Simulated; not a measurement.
# Ga3Pt, PBE: a self-consistent calculation at fixed positions

Program: an electronic-structure code (development build), plane waves with its own PAW datasets. The cell is a known structure type with other elements put in, at an estimated volume. It was generated, and needn't be a real material.

## Input

Lengths are in Å, energies in eV and positions fractional. Keys for the starting density, mixing and convergence are left out.

```yaml
crystal:
  lattice:
    - [3.96045, 0.0, 0.0]
    - [0.0, 3.96045, 0.0]
    - [0.0, 0.0, 3.96045]
  atoms:
    - { symbol: Ga, position: [0.0, 0.5, 0.5] }
    - { symbol: Ga, position: [0.5, 0.0, 0.5] }
    - { symbol: Ga, position: [0.5, 0.5, 0.0] }
    - { symbol: Pt, position: [0.0, 0.0, 0.0] }
kpoints:
  mp_grid: { grid: [5, 5, 5], shift: [0.5, 0.5, 0.5] }
magnetization:
  spin_polarized: false
scf:
  occupations: { method: cold, width: 0.1427 }
  lower_state_search: "off"
hamiltonian:
  pseudopotentials: { kind: paw }
  xc: pbe
basis:
  ecutwfc: 420
```

## Result

- Free energy: -23872.5100 eV per cell, -5968.1275 eV per atom (its zero depends on the PAW datasets)
- Energy extrapolated to zero smearing: -23872.5127 eV per cell
- Valence electrons: 57
- k-points at the start of the run: 10
- Spin: not polarised

Electrons near each atom are the smooth valence density's integral over a sphere (radii in Å: Ga 1.40, Pt 1.40). The spheres may overlap, only waves up to 11 Å⁻¹ are summed, and the values aren't ionic charges.

| Atom | Electrons |
|---|---|
| Ga 1 | 12.05 |
| Ga 2 | 12.05 |
| Ga 3 | 12.05 |
| Pt 4 | 17.04 |

Long-wave Fourier components of the smooth valence density, as its integral over the cell times exp(-iG·r), in electrons:

| h k l | d, Å | Re | Im |
|---|---|---|---|
| 0 0 1 | 3.960 | 3.04 | 0.00 |
| 0 1 0 | 3.960 | 3.04 | 0.00 |
| 1 0 0 | 3.960 | 3.04 | 0.00 |
| 0 1 1 | 2.800 | 1.47 | 0.00 |
| 0 1 -1 | 2.800 | 1.47 | 0.00 |
| 1 0 1 | 2.800 | 1.47 | 0.00 |
| 1 0 -1 | 2.800 | 1.47 | 0.00 |
| 1 1 0 | 2.800 | 1.47 | 0.00 |
| 1 -1 0 | 2.800 | 1.47 | 0.00 |
| 1 1 1 | 2.287 | 30.8 | 0.00 |
| 1 1 -1 | 2.287 | 30.8 | 0.00 |
| 1 -1 1 | 2.287 | 30.8 | 0.00 |
| 1 -1 -1 | 2.287 | 30.8 | 0.00 |
| 0 0 2 | 1.980 | 26.8 | 0.00 |

This state isn't known to be the ground state.
